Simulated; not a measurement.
# Mo4Ge2, a composed functional: a self-consistent calculation at fixed positions

Program: an electronic-structure code (development build), plane waves with its own PAW datasets. The cell is a known structure type with other elements put in, at an estimated volume. It was generated, and needn't be a real material.

## Input

Lengths are in Å, energies in eV and positions fractional. Keys for the starting density, mixing and convergence are left out.

```yaml
crystal:
  lattice:
    - [4.538714, 0.0, 0.0]
    - [-2.269357, 3.930645, 0.0]
    - [0.0, 0.0, 5.559998]
  atoms:
    - { symbol: Mo, position: [0.3333, 0.6667, 0.75] }
    - { symbol: Mo, position: [0.6666, 0.3333, 0.25] }
    - { symbol: Ge, position: [0.3333, 0.6667, 0.25] }
    - { symbol: Ge, position: [0.6666, 0.3333, 0.75] }
    - { symbol: Mo, position: [0.0, 0.0, 0.0] }
    - { symbol: Mo, position: [0.0, 0.0, 0.5] }
kpoints:
  mp_grid: { grid: [5, 5, 3], shift: [0.0, 0.0, 0.0] }
magnetization:
  spin_polarized: false
scf:
  occupations: { method: cold, width: 0.1205 }
  lower_state_search: "off"
hamiltonian:
  pseudopotentials: { kind: paw }
  xc: { exchange: r2scan, correlation: pbe }
basis:
  ecutwfc: 500
```

## Result

- Free energy: -28470.8663 eV per cell, -4745.1444 eV per atom (its zero depends on the PAW datasets)
- Energy extrapolated to zero smearing: -28470.8666 eV per cell
- Valence electrons: 84
- k-points at the start of the run: 18
- Spin: not polarised

Electrons near each atom are the smooth valence density's integral over a sphere (radii in Å: Mo 1.40, Ge 1.40). The spheres may overlap, only waves up to 11 Å⁻¹ are summed, and the values aren't ionic charges.

| Atom | Electrons |
|---|---|
| Mo 1 | 12.76 |
| Mo 2 | 12.76 |
| Ge 3 | 13.22 |
| Ge 4 | 13.22 |
| Mo 5 | 12.54 |
| Mo 6 | 12.54 |

Long-wave Fourier components of the smooth valence density, as its integral over the cell times exp(-iG·r), in electrons:

| h k l | d, Å | Re | Im |
|---|---|---|---|
| 0 1 0 | 3.931 | -1.39 | 0.00 |
| 1 0 0 | 3.931 | -1.40 | -0.01 |
| 1 -1 0 | 3.931 | -1.40 | -0.01 |
| 0 1 1 | 3.210 | 3.06 | 0.00 |
| 0 1 -1 | 3.210 | -3.06 | 0.00 |
| 1 0 1 | 3.210 | -3.06 | 0.00 |
| 1 0 -1 | 3.210 | 3.06 | 0.00 |
| 1 -1 1 | 3.210 | 3.06 | 0.00 |
| 1 -1 -1 | 3.210 | -3.06 | 0.00 |
| 0 0 2 | 2.780 | -18.7 | 0.00 |
| 0 1 2 | 2.270 | 24.0 | 0.00 |
| 0 1 -2 | 2.270 | 24.0 | 0.00 |
| 1 0 2 | 2.270 | 24.0 | 0.00 |
| 1 0 -2 | 2.270 | 24.0 | 0.00 |

This state isn't known to be the ground state.
